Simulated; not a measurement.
# Si2Mo10B4, a composed functional: a self-consistent calculation at fixed positions

Program: an electronic-structure code (development build), plane waves with its own PAW datasets. The cell is strained, with displaced atoms. It was generated, and needn't be a real material.

## Input

Lengths are in Å, energies in eV and positions fractional. Keys for the starting density, mixing and convergence are left out.

```yaml
crystal:
  lattice:
    - [-0.024986, 5.843795, -0.092504]
    - [6.114319, -0.024986, 0.06664]
    - [2.983535, 2.994263, -5.566876]
  atoms:
    - { symbol: Si, position: [0.266442, 0.281134, 0.484749] }
    - { symbol: Si, position: [0.735708, 0.71308, 0.515627] }
    - { symbol: Mo, position: [0.839977, 0.299707, 0.70079] }
    - { symbol: Mo, position: [0.285927, 0.486794, 0.708976] }
    - { symbol: Mo, position: [0.486128, 0.021, 0.696573] }
    - { symbol: Mo, position: [0.011625, 0.821193, 0.699225] }
    - { symbol: Mo, position: [0.691247, 0.535569, 0.28053] }
    - { symbol: Mo, position: [0.235421, 0.705827, 0.248188] }
    - { symbol: Mo, position: [0.006747, 0.197696, 0.276476] }
    - { symbol: Mo, position: [0.516239, 0.040263, 0.280467] }
    - { symbol: Mo, position: [0.010013, 0.03148, 0.0059] }
    - { symbol: Mo, position: [0.501087, 0.485675, 0.999188] }
    - { symbol: B, position: [0.884238, 0.364729, 0.983284] }
    - { symbol: B, position: [0.384137, 0.109469, 0.986045] }
    - { symbol: B, position: [0.152479, 0.608702, 0.982158] }
    - { symbol: B, position: [0.626972, 0.866451, 0.007373] }
kpoints:
  mp_grid: { grid: [4, 4, 3], shift: [0.5, 0.5, 0.5] }
magnetization:
  spin_polarized: false
scf:
  occupations: { method: fermi_dirac }
  lower_state_search: "off"
hamiltonian:
  pseudopotentials: { kind: paw }
  xc: { exchange: { slater: 0.27, pbe: 0.73 }, correlation: pbe }
basis:
  ecutwfc: 420
```

## Result

- Free energy: -50995.3353 eV per cell, -3187.2085 eV per atom (its zero depends on the PAW datasets)
- Energy extrapolated to zero smearing: -50995.1646 eV per cell
- Valence electrons: 160
- k-points at the start of the run: 24
- Spin: not polarised

Electrons near each atom are the smooth valence density's integral over a sphere (radii in Å: Si 1.40, Mo 1.40, B 1.15). The spheres may overlap, only waves up to 11 Å⁻¹ are summed, and the values aren't ionic charges.

| Atom | Electrons |
|---|---|
| Si 1 | 4.57 |
| Si 2 | 4.01 |
| Mo 3 | 13.06 |
| Mo 4 | 13.27 |
| Mo 5 | 12.95 |
| Mo 6 | 12.80 |
| Mo 7 | 13.02 |
| Mo 8 | 13.12 |
| Mo 9 | 12.96 |
| Mo 10 | 12.96 |
| Mo 11 | 13.33 |
| Mo 12 | 13.15 |
| B 13 | 3.31 |
| B 14 | 3.24 |
| B 15 | 3.10 |
| B 16 | 3.16 |

Long-wave Fourier components of the smooth valence density, as its integral over the cell times exp(-iG·r), in electrons:

| h k l | d, Å | Re | Im |
|---|---|---|---|
| 0 0 1 | 5.551 | 6.96 | -1.34 |
| 0 1 0 | 5.405 | 0.49 | -6.58 |
| 0 1 1 | 5.306 | 1.65 | -0.62 |
| 1 0 1 | 5.237 | 3.00 | 3.44 |
| 1 0 0 | 5.105 | -0.29 | -4.22 |
| 1 -1 0 | 4.240 | -3.38 | 3.10 |
| 1 1 1 | 4.207 | -2.77 | -4.15 |
| 1 -1 1 | 3.432 | 15.7 | -0.24 |
| 1 1 2 | 3.365 | 14.4 | -3.79 |
| 1 1 0 | 3.341 | 17.1 | -2.65 |
| 1 -1 -1 | 3.310 | 13.7 | 3.74 |
| 0 1 -1 | 3.197 | -2.92 | -0.24 |
| 1 0 2 | 3.171 | -4.02 | -0.90 |
| 0 1 2 | 3.136 | 1.45 | -2.70 |

This state isn't known to be the ground state.
